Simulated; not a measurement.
# Tl3Ni3Gd3, PBE: a self-consistent calculation at fixed positions

Program: an electronic-structure code (development build), plane waves with its own PAW datasets. The cell is a known structure type with other elements put in, then strained and with its atoms displaced. It was generated, and needn't be a real material.

## Input

Lengths are in Å, energies in eV and positions fractional. Keys for the starting density, mixing and convergence are left out.

```yaml
crystal:
  lattice:
    - [4.018251, 6.723682, 0.013818]
    - [-4.072464, 6.754982, -0.112391]
    - [0.061869, -0.027899, 3.841998]
  atoms:
    - { symbol: Tl, position: [0.240699, 0.7629, 0.001314] }
    - { symbol: Tl, position: [0.756175, 0.998195, 0.997241] }
    - { symbol: Tl, position: [0.013656, 0.237759, 0.978196] }
    - { symbol: Ni, position: [0.990587, 0.002718, 0.535281] }
    - { symbol: Ni, position: [0.353161, 0.331541, 0.003749] }
    - { symbol: Ni, position: [0.672354, 0.655934, 0.990453] }
    - { symbol: Gd, position: [0.589587, 0.421377, 0.487051] }
    - { symbol: Gd, position: [0.421383, 0.997022, 0.481855] }
    - { symbol: Gd, position: [0.994692, 0.580265, 0.464784] }
kpoints:
  mp_grid: { grid: [3, 3, 5], shift: [0.0, 0.0, 0.0] }
magnetization:
  spin_polarized: false
scf:
  occupations: { method: fermi_dirac }
  lower_state_search: "off"
hamiltonian:
  pseudopotentials: { kind: paw }
  xc: pbe
basis:
  ecutwfc: 420
```

## Result

- Free energy: -79829.5737 eV per cell, -8869.9526 eV per atom (its zero depends on the PAW datasets)
- Energy extrapolated to zero smearing: -79828.2416 eV per cell
- Valence electrons: 147
- k-points at the start of the run: 23
- Spin: not polarised

Electrons near each atom are the smooth valence density's integral over a sphere (radii in Å: Tl 1.40, Ni 1.38, Gd 1.40). The spheres may overlap, only waves up to 11 Å⁻¹ are summed, and the values aren't ionic charges.

| Atom | Electrons |
|---|---|
| Tl 1 | 11.37 |
| Tl 2 | 11.41 |
| Tl 3 | 11.41 |
| Ni 4 | 17.57 |
| Ni 5 | 17.33 |
| Ni 6 | 17.38 |
| Gd 7 | 15.80 |
| Gd 8 | 15.81 |
| Gd 9 | 15.79 |

Long-wave Fourier components of the smooth valence density, as its integral over the cell times exp(-iG·r), in electrons:

| h k l | d, Å | Re | Im |
|---|---|---|---|
| 0 1 0 | 6.958 | 0.32 | -0.43 |
| 1 0 0 | 6.912 | -0.40 | 2.99 |
| 1 1 0 | 6.739 | 1.57 | -0.61 |
| 1 -1 0 | 4.044 | 22.5 | -9.73 |
| 1 2 0 | 3.940 | 22.3 | -4.92 |
| 2 1 0 | 3.915 | 20.8 | 4.55 |
| 0 0 1 | 3.840 | 4.04 | -0.10 |
| 0 2 0 | 3.479 | 18.2 | -0.97 |
| 2 0 0 | 3.456 | 17.6 | 1.98 |
| 0 1 -1 | 3.413 | -12.6 | -5.27 |
| 1 0 1 | 3.385 | -13.8 | 2.12 |
| 2 2 0 | 3.369 | 12.9 | 1.84 |
| 1 1 -1 | 3.357 | -12.4 | -4.18 |
| 1 0 -1 | 3.329 | -11.1 | -4.77 |

This state isn't known to be the ground state.
